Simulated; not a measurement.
# Te2Cs4O6, r2SCAN: a self-consistent calculation at fixed positions

Program: an electronic-structure code (development build), plane waves with its own PAW datasets. The cell is a known structure type with other elements put in, at an estimated volume. It was generated, and needn't be a real material.

## Input

Lengths are in Å, energies in eV and positions fractional. Keys for the starting density, mixing and convergence are left out.

```yaml
crystal:
  lattice:
    - [0.0, 6.664502, 0.0]
    - [5.780016, -3.332251, 0.0]
    - [0.0, 0.0, -7.70326]
  atoms:
    - { symbol: Te, position: [0.34, 0.68, 0.648] }
    - { symbol: Te, position: [0.66, 0.32, 0.352] }
    - { symbol: Cs, position: [0.666, 0.332, 0.875] }
    - { symbol: Cs, position: [0.334, 0.668, 0.125] }
    - { symbol: O, position: [0.766, 0.532, 0.546] }
    - { symbol: O, position: [0.234, 0.468, 0.454] }
    - { symbol: Cs, position: [0.0, 0.0, 0.5] }
    - { symbol: Cs, position: [0.0, 0.0, 0.0] }
    - { symbol: O, position: [0.19, 0.81, 0.781] }
    - { symbol: O, position: [0.38, 0.19, 0.219] }
    - { symbol: O, position: [0.81, 0.19, 0.219] }
    - { symbol: O, position: [0.62, 0.81, 0.781] }
kpoints:
  mp_grid: { grid: [3, 3, 3], shift: [0.0, 0.0, 0.0] }
magnetization:
  spin_polarized: false
scf:
  occupations: { method: fermi_dirac }
  lower_state_search: "off"
hamiltonian:
  pseudopotentials: { kind: paw }
  xc: r2scan
basis:
  ecutwfc: 500
```

## Result

- Free energy: -40141.4064 eV per cell, -3345.1172 eV per atom (its zero depends on the PAW datasets)
- Energy extrapolated to zero smearing: -40141.2724 eV per cell
- Valence electrons: 104
- k-points at the start of the run: 10
- Spin: not polarised

Electrons near each atom are the smooth valence density's integral over a sphere (radii in Å: Te 1.40, Cs 1.40, O 0.95). The spheres may overlap, only waves up to 11 Å⁻¹ are summed, and the values aren't ionic charges.

| Atom | Electrons |
|---|---|
| Te 1 | 14.57 |
| Te 2 | 14.57 |
| Cs 3 | 6.70 |
| Cs 4 | 6.70 |
| O 5 | 5.62 |
| O 6 | 5.62 |
| Cs 7 | 6.74 |
| Cs 8 | 6.74 |
| O 9 | 5.66 |
| O 10 | 5.66 |
| O 11 | 5.66 |
| O 12 | 5.66 |

Long-wave Fourier components of the smooth valence density, as the integral over the cell of the density times exp(-iG·r), in electrons:

| h k l | d, Å | Re | Im |
|---|---|---|---|
| 0 0 1 | 7.703 | -13.6 | 0.00 |
| 0 1 0 | 5.780 | -7.43 | 0.00 |
| 1 0 0 | 5.774 | -10.8 | 0.00 |
| 1 -1 0 | 5.774 | -10.8 | 0.00 |
| 0 1 1 | 4.623 | -17.5 | 0.00 |
| 0 1 -1 | 4.623 | 46.0 | 0.00 |
| 1 0 1 | 4.620 | 11.3 | 0.00 |
| 1 0 -1 | 4.620 | -7.23 | 0.00 |
| 1 -1 1 | 4.620 | -7.23 | 0.00 |
| 1 -1 -1 | 4.620 | 11.3 | 0.00 |
| 0 0 2 | 3.852 | -7.73 | 0.00 |
| 1 1 0 | 3.336 | 32.4 | 0.00 |
| 1 -2 0 | 3.336 | 32.4 | 0.00 |
| 2 -1 0 | 3.332 | 26.8 | 0.00 |

This state isn't known to be the ground state.
